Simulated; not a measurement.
# ZnPd, r2SCAN: a self-consistent calculation at fixed positions

Program: an electronic-structure code (development build), plane waves with its own PAW datasets. The cell is a known structure type with other elements put in, at an estimated volume. It was generated, and needn't be a real material.

## Input

Lengths are in Å, energies in eV and positions fractional. Keys for the starting density, mixing and convergence are left out.

```yaml
crystal:
  lattice:
    - [3.127268, 0.0, 0.0]
    - [0.0, 3.127268, 0.0]
    - [0.0, 0.0, 3.127268]
  atoms:
    - { symbol: Zn, position: [0.0, 0.0, 0.0] }
    - { symbol: Pd, position: [0.5, 0.5, 0.5] }
kpoints:
  mp_grid: { grid: [6, 6, 6], shift: [0.5, 0.5, 0.5] }
magnetization:
  spin_polarized: false
scf:
  occupations: { method: cold, width: 0.2181 }
  lower_state_search: "off"
hamiltonian:
  pseudopotentials: { kind: paw }
  xc: r2scan
basis:
  ecutwfc: 500
```

## Result

- Free energy: -10312.4405 eV per cell, -5156.2202 eV per atom (its zero depends on the PAW datasets)
- Energy extrapolated to zero smearing: -10312.4373 eV per cell
- Valence electrons: 30
- k-points at the start of the run: 10
- Spin: not polarised

Electrons near each atom are the smooth valence density's integral over a sphere (radii in Å: Zn 1.40, Pd 1.40). The spheres may overlap, only waves up to 11 Å⁻¹ are summed, and the values aren't ionic charges.

| Atom | Electrons |
|---|---|
| Zn 1 | 11.30 |
| Pd 2 | 17.19 |

Long-wave Fourier components of the smooth valence density, as its integral over the cell times exp(-iG·r), in electrons:

| h k l | d, Å | Re | Im |
|---|---|---|---|
| 0 0 1 | 3.127 | -3.43 | 0.00 |
| 0 1 0 | 3.127 | -3.43 | 0.00 |
| 1 0 0 | 3.127 | -3.43 | 0.00 |
| 0 1 1 | 2.211 | 15.4 | 0.00 |
| 0 1 -1 | 2.211 | 15.4 | 0.00 |
| 1 0 1 | 2.211 | 15.4 | 0.00 |
| 1 0 -1 | 2.211 | 15.4 | 0.00 |
| 1 1 0 | 2.211 | 15.4 | 0.00 |
| 1 -1 0 | 2.211 | 15.4 | 0.00 |
| 1 1 1 | 1.806 | -0.40 | 0.00 |
| 1 1 -1 | 1.806 | -0.40 | 0.00 |
| 1 -1 1 | 1.806 | -0.40 | 0.00 |
| 1 -1 -1 | 1.806 | -0.40 | 0.00 |
| 0 0 2 | 1.564 | 9.80 | 0.00 |

This state isn't known to be the ground state.
